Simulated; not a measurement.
# Am2O2Br2, PBE: a self-consistent calculation at fixed positions

Program: an electronic-structure code (development build), plane waves with its own PAW datasets. The cell is a known structure type with other elements put in, at an estimated volume. It was generated, and needn't be a real material.

## Input

Lengths are in Å, energies in eV and positions fractional. Keys for the starting density, mixing and convergence are left out.

```yaml
crystal:
  lattice:
    - [4.06947455, 0.0, 0.0]
    - [0.0, 4.06947455, 0.0]
    - [0.0, 0.0, 7.47126012]
  atoms:
    - { symbol: Am, position: [0.25, 0.25, 0.15763] }
    - { symbol: Am, position: [0.75, 0.75, 0.84237] }
    - { symbol: O, position: [0.75, 0.25, 0.0] }
    - { symbol: O, position: [0.25, 0.75, 0.0] }
    - { symbol: Br, position: [0.25, 0.25, 0.64087] }
    - { symbol: Br, position: [0.75, 0.75, 0.35913] }
kpoints:
  mp_grid: { grid: [5, 5, 3], shift: [0.0, 0.0, 0.0] }
magnetization:
  spin_polarized: true
scf:
  occupations: { method: fermi_dirac }
hamiltonian:
  pseudopotentials: { kind: paw }
  xc: pbe
basis:
  ecutwfc: 420
```

## Result

- Free energy: -37941.2927 eV per cell, -6323.5488 eV per atom (its zero depends on the PAW datasets)
- Energy extrapolated to zero smearing: -37941.1421 eV per cell
- Valence electrons: 60
- k-points at the start of the run: 12
- Spin: collinear
- Total spin moment of the cell: about 12.0 μB

Electrons near each atom are the smooth valence density's integral over a sphere (radii in Å: Am 1.40, O 0.95, Br 1.40). The spheres may overlap, only waves up to 11 Å⁻¹ are summed, and the values aren't ionic charges. The spin moments are the program's own, from other spheres that don't overlap.

| Atom | Electrons | Spin moment, μB |
|---|---|---|
| Am 1 | 14.34 | 5.43 |
| Am 2 | 14.34 | 5.43 |
| O 3 | 5.69 | -0.10 |
| O 4 | 5.69 | -0.10 |
| Br 5 | 6.11 | -0.01 |
| Br 6 | 6.11 | -0.01 |

Long-wave Fourier components of the smooth valence density, as the integral over the cell of the density times exp(-iG·r), in electrons:

| h k l | d, Å | Re | Im |
|---|---|---|---|
| 0 0 1 | 7.471 | 20.1 | 0.00 |
| 0 0 2 | 3.736 | 0.10 | 0.00 |
| 0 1 1 | 3.574 | -11.2 | 0.00 |
| 0 1 -1 | 3.574 | 11.2 | 0.00 |
| 1 0 1 | 3.574 | -11.2 | 0.00 |
| 1 0 -1 | 3.574 | 11.2 | 0.00 |
| 1 1 0 | 2.878 | -12.9 | 0.00 |
| 1 -1 0 | 2.878 | 12.9 | 0.00 |
| 0 1 2 | 2.752 | -19.1 | 0.00 |
| 0 1 -2 | 2.752 | 19.1 | 0.00 |
| 1 0 2 | 2.752 | -19.1 | 0.00 |
| 1 0 -2 | 2.752 | 19.1 | 0.00 |
| 1 1 1 | 2.685 | 2.92 | 0.00 |
| 1 1 -1 | 2.685 | 2.92 | 0.00 |

This state isn't known to be the ground state. An open f shell has many self-consistent states, and a run often ends in a higher one.
